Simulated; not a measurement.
# Ca6Y2, r2SCAN: a self-consistent calculation at fixed positions

Program: an electronic-structure code (development build), plane waves with its own PAW datasets. The cell is a known structure type with other elements put in, then strained and with its atoms displaced. It was generated, and needn't be a real material.

## Input

Lengths are in Å, energies in eV and positions fractional. Keys for the starting density, mixing and convergence are left out.

```yaml
crystal:
  lattice:
    - [7.443691, -0.195632, 0.007855]
    - [-3.891268, 6.515753, -0.0129]
    - [0.00445, -0.005869, 4.188719]
  atoms:
    - { symbol: Ca, position: [0.388398, 0.297167, 0.254202] }
    - { symbol: Ca, position: [0.092288, 0.387488, 0.743506] }
    - { symbol: Ca, position: [0.7006, 0.07754, 0.26377] }
    - { symbol: Ca, position: [0.606248, 0.697602, 0.74361] }
    - { symbol: Ca, position: [0.913783, 0.623347, 0.244666] }
    - { symbol: Ca, position: [0.296848, 0.913384, 0.749578] }
    - { symbol: "Y", position: [0.336969, 0.665507, 0.267236] }
    - { symbol: "Y", position: [0.662626, 0.326205, 0.753593] }
kpoints:
  mp_grid: { grid: [3, 3, 4], shift: [0.5, 0.0, 0.5] }
magnetization:
  spin_polarized: false
scf:
  occupations: { method: gaussian, width: 0.2138 }
  lower_state_search: "off"
hamiltonian:
  pseudopotentials: { kind: paw }
  xc: r2scan
basis:
  ecutwfc: 500
```

## Result

- Free energy: -18638.7851 eV per cell, -2329.8481 eV per atom (its zero depends on the PAW datasets)
- Energy extrapolated to zero smearing: -18638.6766 eV per cell
- Valence electrons: 82
- k-points at the start of the run: 18
- Spin: not polarised

Electrons near each atom are the smooth valence density's integral over a sphere (radii in Å: Ca 1.40, Y 1.40). The spheres may overlap, only waves up to 11 Å⁻¹ are summed, and the values aren't ionic charges.

| Atom | Electrons |
|---|---|
| Ca 1 | 8.74 |
| Ca 2 | 8.75 |
| Ca 3 | 8.74 |
| Ca 4 | 8.77 |
| Ca 5 | 8.71 |
| Ca 6 | 8.75 |
| Y 7 | 9.42 |
| Y 8 | 9.37 |

Long-wave Fourier components of the smooth valence density, as its integral over the cell times exp(-iG·r), in electrons:

| h k l | d, Å | Re | Im |
|---|---|---|---|
| 1 -1 0 | 6.585 | -11.9 | 0.44 |
| 0 1 0 | 6.411 | -11.9 | 0.54 |
| 1 0 0 | 6.290 | -13.4 | -0.56 |
| 0 0 1 | 4.189 | -1.78 | 0.08 |
| 1 -2 0 | 3.793 | -2.24 | -0.38 |
| 2 -1 0 | 3.718 | -1.90 | -0.47 |
| 1 1 0 | 3.624 | -1.94 | 0.95 |
| 1 -1 1 | 3.539 | 0.60 | -2.24 |
| 1 -1 -1 | 3.529 | 0.07 | -0.92 |
| 0 1 -1 | 3.511 | -1.02 | 0.14 |
| 0 1 1 | 3.502 | 0.93 | -0.60 |
| 1 0 1 | 3.487 | 1.09 | 0.21 |
| 1 0 -1 | 3.486 | 0.39 | 0.59 |
| 2 -2 0 | 3.292 | -10.3 | -0.04 |

This state isn't known to be the ground state.
